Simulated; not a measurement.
# Sr2ZnN2, r2SCAN: a self-consistent calculation at fixed positions

Program: an electronic-structure code (development build), plane waves with its own PAW datasets. The cell is a slab in vacuum. It was generated, and needn't be a real material.

## Input

Lengths are in Å, energies in eV and positions fractional. Keys for the starting density, mixing and convergence are left out.

```yaml
crystal:
  lattice:
    - [3.829189, 0.0, 0.0]
    - [-0.051797, 3.78615, 0.0]
    - [0.0, 0.0, 21.35669381]
  atoms:
    - { symbol: Sr, position: [0.55151, 0.432371, 0.40507504] }
    - { symbol: Sr, position: [0.082154, 0.87441, 0.50450354] }
    - { symbol: Zn, position: [0.582617, 0.39777, 0.60199832] }
    - { symbol: "N", position: [0.57174, 0.380012, 0.5237689] }
    - { symbol: "N", position: [0.054871, 0.889367, 0.39800168] }
kpoints:
  mp_grid: { grid: [5, 5, 1], shift: [0.0, 0.0, 0.0] }
magnetization:
  spin_polarized: false
scf:
  occupations: { method: fermi_dirac }
  lower_state_search: "off"
hamiltonian:
  pseudopotentials: { kind: paw }
  xc: r2scan
efield:
  axis: 3
  dipole_correction: true
  amplitude: -0.256
basis:
  ecutwfc: 500
```

## Result

- Free energy: -11204.8994 eV per cell, -2240.9799 eV per atom (its zero depends on the PAW datasets)
- Energy extrapolated to zero smearing: -11204.8119 eV per cell
- Valence electrons: 42
- k-points at the start of the run: 13
- Spin: not polarised

Electrons near each atom are the smooth valence density's integral over a sphere (radii in Å: Sr 1.40, Zn 1.40, N 1.02). The spheres may overlap, only waves up to 11 Å⁻¹ are summed, and the values aren't ionic charges.

| Atom | Electrons |
|---|---|
| Sr 1 | 8.12 |
| Sr 2 | 8.22 |
| Zn 3 | 11.72 |
| N 4 | 4.92 |
| N 5 | 4.64 |

Long-wave Fourier components of the smooth valence density, as its integral over the cell times exp(-iG·r), in electrons:

| h k l | d, Å | Re | Im |
|---|---|---|---|
| 0 0 1 | 21.357 | -36.4 | -0.33 |
| 0 0 2 | 10.678 | 22.0 | 0.27 |
| 0 0 3 | 7.119 | -5.45 | 0.38 |
| 0 0 4 | 5.339 | -6.79 | -1.47 |
| 0 0 5 | 4.271 | 10.9 | 2.58 |
| 1 0 0 | 3.829 | -8.31 | 3.97 |
| 0 1 0 | 3.786 | -8.42 | -3.95 |
| 1 0 1 | 3.769 | 3.72 | -7.52 |
| 1 0 -1 | 3.769 | 9.24 | 1.54 |
| 0 1 1 | 3.728 | 10.5 | -0.80 |
| 0 1 -1 | 3.728 | 2.73 | 6.69 |
| 1 0 2 | 3.604 | 2.60 | 7.63 |
| 1 0 -2 | 3.604 | -6.14 | -6.66 |
| 0 1 2 | 3.568 | -8.14 | 5.55 |

This state isn't known to be the ground state.
